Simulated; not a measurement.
# O6W2, r2SCAN with spin-orbit coupling: a self-consistent calculation at fixed positions

Program: an electronic-structure code (development build), plane waves with its own PAW datasets. The cell is strained, with displaced atoms. It was generated, and needn't be a real material.

## Input

Lengths are in Å, energies in eV and positions fractional. Keys for the starting density, mixing and convergence are left out.

```yaml
crystal:
  lattice:
    - [5.69096615, 0.0255427, -0.01177375]
    - [0.0255427, 5.65943927, -0.02117493]
    - [-0.00793319, -0.01426774, 3.7958366]
  atoms:
    - { symbol: O, position: [0.24316718, 0.24751401, 0.47534839] }
    - { symbol: O, position: [0.74944761, 0.75033125, 0.52618845] }
    - { symbol: W, position: [0.25262739, 0.25046999, 0.92146208] }
    - { symbol: W, position: [0.75353834, 0.75481143, 0.06623007] }
    - { symbol: O, position: [0.00509737, 0.9961252, 4.289e-05] }
    - { symbol: O, position: [0.50141684, 0.00170303, 0.00640789] }
    - { symbol: O, position: [0.49938015, 0.49868319, 0.00073221] }
    - { symbol: O, position: [0.9988605, 0.50083054, 0.99913202] }
kpoints:
  mp_grid: { grid: [3, 3, 5], shift: [0.0, 0.0, 0.5] }
magnetization:
  noncollinear: true
  spin_orbit: true
scf:
  occupations: { method: gaussian, width: 0.1043 }
hamiltonian:
  pseudopotentials: { kind: paw_fr }
  xc: r2scan
basis:
  ecutwfc: 500
```

## Result

- Free energy: -24158.2490 eV per cell, -3019.7811 eV per atom (its zero depends on the PAW datasets)
- Energy extrapolated to zero smearing: -24158.2490 eV per cell
- Valence electrons: 64
- k-points at the start of the run: 23
- Spin: spinor wavefunctions, with every site's spin moment under 0.01 μB

Electrons near each atom are the smooth valence density's integral over a sphere (radii in Å: O 0.95, W 1.40). The spheres may overlap, only waves up to 11 Å⁻¹ are summed, and the values aren't ionic charges.

| Atom | Electrons |
|---|---|
| O 1 | 5.90 |
| O 2 | 5.86 |
| W 3 | 13.09 |
| W 4 | 12.97 |
| O 5 | 5.68 |
| O 6 | 5.69 |
| O 7 | 5.66 |
| O 8 | 5.68 |

Long-wave Fourier components of the smooth valence density, as the integral over the cell of the density times exp(-iG·r), in electrons:

| h k l | d, Å | Re | Im |
|---|---|---|---|
| 1 0 0 | 5.691 | 0.28 | -0.09 |
| 0 1 0 | 5.659 | 0.38 | 0.07 |
| 1 1 0 | 4.031 | -28.3 | 0.48 |
| 1 -1 0 | 3.995 | 28.1 | -0.27 |
| 0 0 1 | 3.796 | 25.8 | 0.46 |
| 1 0 -1 | 3.164 | -5.27 | 0.07 |
| 0 1 -1 | 3.163 | -5.03 | 0.59 |
| 1 0 1 | 3.152 | 4.98 | 0.22 |
| 0 1 1 | 3.142 | 5.20 | -0.02 |
| 2 0 0 | 2.845 | -4.57 | -0.12 |
| 0 2 0 | 2.830 | -4.54 | 0.49 |
| 1 1 -1 | 2.775 | -3.17 | 1.17 |
| 1 -1 1 | 2.755 | 3.14 | 0.15 |
| 1 1 1 | 2.752 | -3.03 | 0.40 |

This state isn't known to be the ground state.
